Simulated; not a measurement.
# Sm2Cs2Cd2Se6, PBE: a self-consistent calculation at fixed positions

Program: an electronic-structure code (development build), plane waves with its own PAW datasets. The cell is a slab in vacuum. It was generated, and needn't be a real material.

## Input

Lengths are in Å, energies in eV and positions fractional. Keys for the starting density, mixing and convergence are left out.

```yaml
crystal:
  lattice:
    - [11.0719, 0.0, 0.0]
    - [0.165683, -8.036954, 0.0]
    - [0.0, 0.0, 12.321746]
  atoms:
    - { symbol: Sm, position: [0.006162, 0.036312, 0.104163] }
    - { symbol: Sm, position: [0.491197, 0.076462, 0.087379] }
    - { symbol: Cs, position: [0.744293, 0.523491, 0.025676] }
    - { symbol: Cs, position: [0.256742, 0.548226, 0.198816] }
    - { symbol: Cd, position: [0.748474, 0.167724, 0.251257] }
    - { symbol: Cd, position: [0.245862, 0.022818, 0.295152] }
    - { symbol: Se, position: [0.944998, 0.354805, 0.237714] }
    - { symbol: Se, position: [0.455795, 0.889293, 0.313995] }
    - { symbol: Se, position: [0.051678, 0.856523, 0.3322] }
    - { symbol: Se, position: [0.547349, 0.352048, 0.236713] }
    - { symbol: Se, position: [0.741901, 0.924142, 0.129904] }
    - { symbol: Se, position: [0.238045, 0.140037, 0.087943] }
kpoints:
  mp_grid: { grid: [2, 3, 1], shift: [0.5, 0.5, 0.0] }
magnetization:
  spin_polarized: false
scf:
  occupations: { method: fermi_dirac }
  lower_state_search: "off"
hamiltonian:
  pseudopotentials: { kind: paw }
  xc: pbe
basis:
  ecutwfc: 420
```

## Result

- Free energy: -77153.8893 eV per cell, -6429.4908 eV per atom (its zero depends on the PAW datasets)
- Energy extrapolated to zero smearing: -77152.9827 eV per cell
- Valence electrons: 186
- k-points at the start of the run: 3
- Spin: not polarised

Electrons near each atom are the smooth valence density's integral over a sphere (radii in Å: Sm 1.40, Cs 1.40, Cd 1.40, Se 1.40). The spheres may overlap, only waves up to 11 Å⁻¹ are summed, and the values aren't ionic charges.

| Atom | Electrons |
|---|---|
| Sm 1 | 13.64 |
| Sm 2 | 13.63 |
| Cs 3 | 6.68 |
| Cs 4 | 6.69 |
| Cd 5 | 18.75 |
| Cd 6 | 18.74 |
| Se 7 | 14.87 |
| Se 8 | 14.85 |
| Se 9 | 14.85 |
| Se 10 | 14.91 |
| Se 11 | 15.04 |
| Se 12 | 15.10 |

Long-wave Fourier components of the smooth valence density, as its integral over the cell times exp(-iG·r), in electrons:

| h k l | d, Å | Re | Im |
|---|---|---|---|
| 0 0 1 | 12.322 | 42.4 | -144 |
| 1 0 0 | 11.069 | -0.33 | -0.81 |
| 1 0 1 | 8.235 | -3.53 | 11.2 |
| 1 0 -1 | 8.235 | -1.27 | 11.3 |
| 0 1 0 | 8.037 | 65.6 | -32.7 |
| 0 1 1 | 6.732 | -13.6 | -70.3 |
| 0 1 -1 | 6.732 | 40.5 | 26.4 |
| 1 1 0 | 6.568 | 9.09 | -14.3 |
| 1 -1 0 | 6.441 | -9.36 | -22.4 |
| 0 0 2 | 6.161 | -63.4 | -30.6 |
| 1 1 1 | 5.796 | -24.0 | -13.4 |
| 1 1 -1 | 5.796 | -7.63 | 19.0 |
| 1 -1 1 | 5.708 | 4.45 | 19.4 |
| 1 -1 -1 | 5.708 | 29.2 | -13.9 |

This state isn't known to be the ground state.
